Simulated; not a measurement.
# Ca2Hg, HSE06: a self-consistent calculation at fixed positions

Program: an electronic-structure code (development build), plane waves with its own PAW datasets. The cell is a known structure type with other elements put in, then strained and with its atoms displaced. It was generated, and needn't be a real material.

## Input

Lengths are in Å, energies in eV and positions fractional. Keys for the starting density, mixing and convergence are left out.

```yaml
crystal:
  lattice:
    - [0.003662, 3.787059, -0.037756]
    - [3.755172, 0.003662, -0.021397]
    - [1.918111, 1.963636, -7.01885]
  atoms:
    - { symbol: Ca, position: [0.370615, 0.355517, 0.254702] }
    - { symbol: Ca, position: [0.663901, 0.646218, 0.726084] }
    - { symbol: Hg, position: [0.995124, 0.004315, 0.003542] }
kpoints:
  mp_grid: { grid: [3, 3, 2], shift: [0, 0, 0] }
magnetization:
  spin_polarized: false
scf:
  occupations: { method: fermi_dirac, width: 0.0906 }
hamiltonian:
  pseudopotentials: { kind: paw }
  xc: hse06
basis:
  ecutwfc: 420
```

## Result

The hybrid ran on the mesh above. Its free energy and density were then corrected to a 5×5×3 mesh, by adding the change that a PBE run showed between the two meshes.

- Free energy: -17452.9514 eV per cell, -5817.6505 eV per atom (its zero depends on the PAW datasets)
- Valence electrons: 40
- k-points at the start of the run: 10
- Spin: not polarised

Electrons near each atom are the smooth valence density's integral over a sphere (radii in Å: Ca 1.40, Hg 1.40). The spheres may overlap, only waves up to 11 Å⁻¹ are summed, and the values aren't ionic charges.

| Atom | Electrons |
|---|---|
| Ca 1 | 8.35 |
| Ca 2 | 8.32 |
| Hg 3 | 18.64 |

Long-wave Fourier components of the smooth valence density, as its integral over the cell times exp(-iG·r), in electrons:

| h k l | d, Å | Re | Im |
|---|---|---|---|
| 0 0 1 | 6.988 | 16.7 | -0.51 |
| 1 0 1 | 3.673 | 5.03 | 0.59 |
| 1 0 0 | 3.637 | 6.72 | 1.28 |
| 0 1 1 | 3.637 | 5.08 | -1.23 |
| 0 1 0 | 3.616 | 6.60 | -0.36 |
| 0 0 2 | 3.494 | 1.80 | -2.10 |
| 1 0 2 | 2.967 | 20.4 | -0.07 |
| 0 1 2 | 2.940 | 20.2 | 0.05 |
| 1 0 -1 | 2.910 | 21.1 | -0.89 |
| 0 1 -1 | 2.908 | 21.2 | -0.66 |
| 1 1 1 | 2.669 | 21.1 | -0.74 |
| 1 -1 0 | 2.664 | 21.1 | -0.36 |
| 1 1 2 | 2.511 | 11.2 | -0.43 |
| 1 -1 1 | 2.494 | 9.51 | 0.41 |

This state isn't known to be the ground state.
